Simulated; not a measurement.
# NaBeH3, PBE: a self-consistent calculation at fixed positions

Program: an electronic-structure code (development build), plane waves with its own PAW datasets. The cell is strained, with displaced atoms. It was generated, and needn't be a real material.

## Input

Lengths are in Å, energies in eV and positions fractional. Keys for the starting density, mixing and convergence are left out.

```yaml
crystal:
  lattice:
    - [3.171138, 0.054086, 0.073206]
    - [0.054086, 3.254887, -0.040812]
    - [0.073206, -0.040812, 3.254873]
  atoms:
    - { symbol: Na, position: [0.454903, 0.516359, 0.466228] }
    - { symbol: Be, position: [0.916341, 0.988365, 0.002005] }
    - { symbol: H, position: [0.967356, 0.01939, 0.510646] }
    - { symbol: H, position: [0.537702, 0.015444, 0.037348] }
    - { symbol: H, position: [0.977416, 0.481086, 0.061879] }
kpoints:
  mp_grid: { grid: [6, 6, 6], shift: [0.5, 0.0, 0.0] }
magnetization:
  spin_polarized: false
scf:
  occupations: { method: gaussian, width: 0.0651 }
  lower_state_search: "off"
hamiltonian:
  pseudopotentials: { kind: paw }
  xc: pbe
basis:
  ecutwfc: 420
```

## Result

- Free energy: -1626.3035 eV per cell, -325.2607 eV per atom (its zero depends on the PAW datasets)
- Energy extrapolated to zero smearing: -1626.3035 eV per cell
- Valence electrons: 14
- k-points at the start of the run: 108
- Spin: not polarised

Electrons near each atom are the smooth valence density's integral over a sphere (radii in Å: Na 1.40, Be 1.31, H 0.66). The spheres may overlap, only waves up to 11 Å⁻¹ are summed, and the values aren't ionic charges.

| Atom | Electrons |
|---|---|
| Na 1 | 8.57 |
| Be 2 | 2.55 |
| H 3 | 0.72 |
| H 4 | 0.82 |
| H 5 | 0.72 |

Long-wave Fourier components of the smooth valence density, as its integral over the cell times exp(-iG·r), in electrons:

| h k l | d, Å | Re | Im |
|---|---|---|---|
| 0 1 0 | 3.253 | -5.35 | 0.49 |
| 0 0 1 | 3.252 | -5.30 | -1.90 |
| 1 0 0 | 3.167 | -5.25 | -1.06 |
| 0 1 -1 | 2.330 | 5.28 | -2.00 |
| 1 0 1 | 2.323 | 4.75 | 3.07 |
| 1 1 0 | 2.309 | 5.30 | 1.35 |
| 0 1 1 | 2.270 | 5.38 | 0.72 |
| 1 -1 0 | 2.231 | 4.78 | 2.57 |
| 1 0 -1 | 2.218 | 5.12 | 0.69 |
| 1 1 1 | 1.896 | -6.05 | -1.57 |
| 1 -1 1 | 1.885 | -5.52 | -2.54 |
| 1 1 -1 | 1.870 | -6.35 | -0.07 |
| 1 -1 -1 | 1.798 | -6.05 | -1.14 |
| 0 2 0 | 1.626 | 5.32 | -0.97 |

This state isn't known to be the ground state.
